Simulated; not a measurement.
# Pd4Ge4S4, LDA: a self-consistent calculation at fixed positions

Program: an electronic-structure code (development build), plane waves with its own PAW datasets. The cell is a known structure type with other elements put in, then strained and with its atoms displaced. It was generated, and needn't be a real material.

## Input

Lengths are in Å, energies in eV and positions fractional. Keys for the starting density, mixing and convergence are left out.

```yaml
crystal:
  lattice:
    - [6.017586, 0.040831, 0.024608]
    - [0.040831, 6.043114, -0.021283]
    - [0.024608, -0.021283, 6.057656]
  atoms:
    - { symbol: Pd, position: [0.133636, 0.134022, 0.143345] }
    - { symbol: Pd, position: [0.363215, 0.869407, 0.613615] }
    - { symbol: Pd, position: [0.63377, 0.378713, 0.870151] }
    - { symbol: Pd, position: [0.862257, 0.612402, 0.369945] }
    - { symbol: Ge, position: [0.835735, 0.826155, 0.832657] }
    - { symbol: Ge, position: [0.669919, 0.157719, 0.334726] }
    - { symbol: Ge, position: [0.330636, 0.669781, 0.164477] }
    - { symbol: Ge, position: [0.164506, 0.351853, 0.675047] }
    - { symbol: S, position: [0.422654, 0.434512, 0.426508] }
    - { symbol: S, position: [0.090576, 0.577288, 0.938892] }
    - { symbol: S, position: [0.934797, 0.072169, 0.579589] }
    - { symbol: S, position: [0.582847, 0.924242, 0.083376] }
kpoints:
  mp_grid: { grid: [3, 3, 3], shift: [0.5, 0.0, 0.0] }
magnetization:
  spin_polarized: false
scf:
  occupations: { method: methfessel_paxton, width: 0.1775 }
  lower_state_search: "off"
hamiltonian:
  pseudopotentials: { kind: paw }
  xc: lda
basis:
  ecutwfc: 420
```

## Result

- Free energy: -47711.6059 eV per cell, -3975.9672 eV per atom (its zero depends on the PAW datasets)
- Energy extrapolated to zero smearing: -47711.6110 eV per cell
- Valence electrons: 152
- k-points at the start of the run: 14
- Spin: not polarised

Electrons near each atom are the smooth valence density's integral over a sphere (radii in Å: Pd 1.40, Ge 1.40, S 1.32). The spheres may overlap, only waves up to 11 Å⁻¹ are summed, and the values aren't ionic charges.

| Atom | Electrons |
|---|---|
| Pd 1 | 17.01 |
| Pd 2 | 17.01 |
| Pd 3 | 17.00 |
| Pd 4 | 17.01 |
| Ge 5 | 13.25 |
| Ge 6 | 13.28 |
| Ge 7 | 13.46 |
| Ge 8 | 13.31 |
| S 9 | 5.51 |
| S 10 | 5.72 |
| S 11 | 5.48 |
| S 12 | 5.58 |

Long-wave Fourier components of the smooth valence density, as its integral over the cell times exp(-iG·r), in electrons:

| h k l | d, Å | Re | Im |
|---|---|---|---|
| 0 0 1 | 6.057 | -1.48 | -2.05 |
| 0 1 0 | 6.043 | -3.15 | 1.07 |
| 1 0 0 | 6.017 | 0.68 | -0.44 |
| 0 1 -1 | 4.293 | -0.27 | -0.15 |
| 1 1 0 | 4.293 | 0.04 | -4.88 |
| 1 0 1 | 4.287 | -0.24 | -1.15 |
| 0 1 1 | 4.263 | -2.67 | -5.34 |
| 1 0 -1 | 4.251 | 0.99 | 2.30 |
| 1 -1 0 | 4.235 | -1.66 | -2.27 |
| 1 1 1 | 3.504 | 8.80 | -2.44 |
| 1 1 -1 | 3.501 | 14.7 | 7.00 |
| 1 -1 1 | 3.489 | 15.1 | 6.69 |
| 1 -1 -1 | 3.453 | 13.5 | -6.57 |
| 0 0 2 | 3.029 | -16.2 | 0.29 |

This state isn't known to be the ground state.
